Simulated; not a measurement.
# Sn4Ce2Li2, PBE: a self-consistent calculation at fixed positions

Program: an electronic-structure code (development build), plane waves with its own PAW datasets. The cell matches entry 1525059 of the Crystallography Open Database, at 0.990 times its volume per atom.

## Input

Lengths are in Å, energies in eV and positions fractional. Keys for the starting density, mixing and convergence are left out.

```yaml
crystal:
  lattice:
    - [4.430478, 0.0, 0.0]
    - [2.215239, -9.004485, 0.0]
    - [0.0, 0.0, -4.509219]
  atoms:
    - { symbol: Sn, position: [0.459, 0.082, 0.75] }
    - { symbol: Sn, position: [0.541, 0.918, 0.25] }
    - { symbol: Ce, position: [0.099, 0.802, 0.75] }
    - { symbol: Ce, position: [0.901, 0.198, 0.25] }
    - { symbol: Sn, position: [0.754, 0.492, 0.75] }
    - { symbol: Sn, position: [0.246, 0.508, 0.25] }
    - { symbol: Li, position: [0.316, 0.368, 0.75] }
    - { symbol: Li, position: [0.684, 0.632, 0.25] }
kpoints:
  mp_grid: { grid: [4, 2, 4], shift: [0.5, 0.0, 0.0] }
magnetization:
  spin_polarized: false
scf:
  occupations: { method: fermi_dirac }
  lower_state_search: "off"
hamiltonian:
  pseudopotentials: { kind: paw }
  xc: pbe
basis:
  ecutwfc: 420
```

## Result

- Free energy: -37660.9822 eV per cell, -4707.6228 eV per atom (its zero depends on the PAW datasets)
- Energy extrapolated to zero smearing: -37660.7366 eV per cell
- Valence electrons: 86
- k-points at the start of the run: 12
- Spin: not polarised

Electrons near each atom are the smooth valence density's integral over a sphere (radii in Å: Sn 1.40, Ce 1.40, Li 1.40). The spheres may overlap, only waves up to 11 Å⁻¹ are summed, and the values aren't ionic charges.

| Atom | Electrons |
|---|---|
| Sn 1 | 12.49 |
| Sn 2 | 12.49 |
| Ce 3 | 9.30 |
| Ce 4 | 9.30 |
| Sn 5 | 12.39 |
| Sn 6 | 12.39 |
| Li 7 | 3.29 |
| Li 8 | 3.29 |

Long-wave Fourier components of the smooth valence density, as its integral over the cell times exp(-iG·r), in electrons:

| h k l | d, Å | Re | Im |
|---|---|---|---|
| 0 1 0 | 9.005 | -0.30 | 0.00 |
| 0 2 0 | 4.502 | 19.9 | 0.00 |
| 1 0 0 | 4.302 | -9.80 | 0.00 |
| 1 1 0 | 4.302 | -9.80 | 0.00 |
| 0 1 1 | 4.032 | 1.50 | 0.00 |
| 0 1 -1 | 4.032 | -1.50 | 0.00 |
| 1 2 0 | 3.565 | -14.2 | 0.00 |
| 1 -1 0 | 3.565 | -14.2 | 0.00 |
| 0 2 1 | 3.186 | 3.11 | 0.00 |
| 0 2 -1 | 3.186 | -3.11 | 0.00 |
| 1 0 1 | 3.113 | -3.50 | 0.00 |
| 1 0 -1 | 3.113 | 3.50 | 0.00 |
| 1 1 1 | 3.113 | 3.50 | 0.00 |
| 1 1 -1 | 3.113 | -3.50 | 0.00 |

This state isn't known to be the ground state.
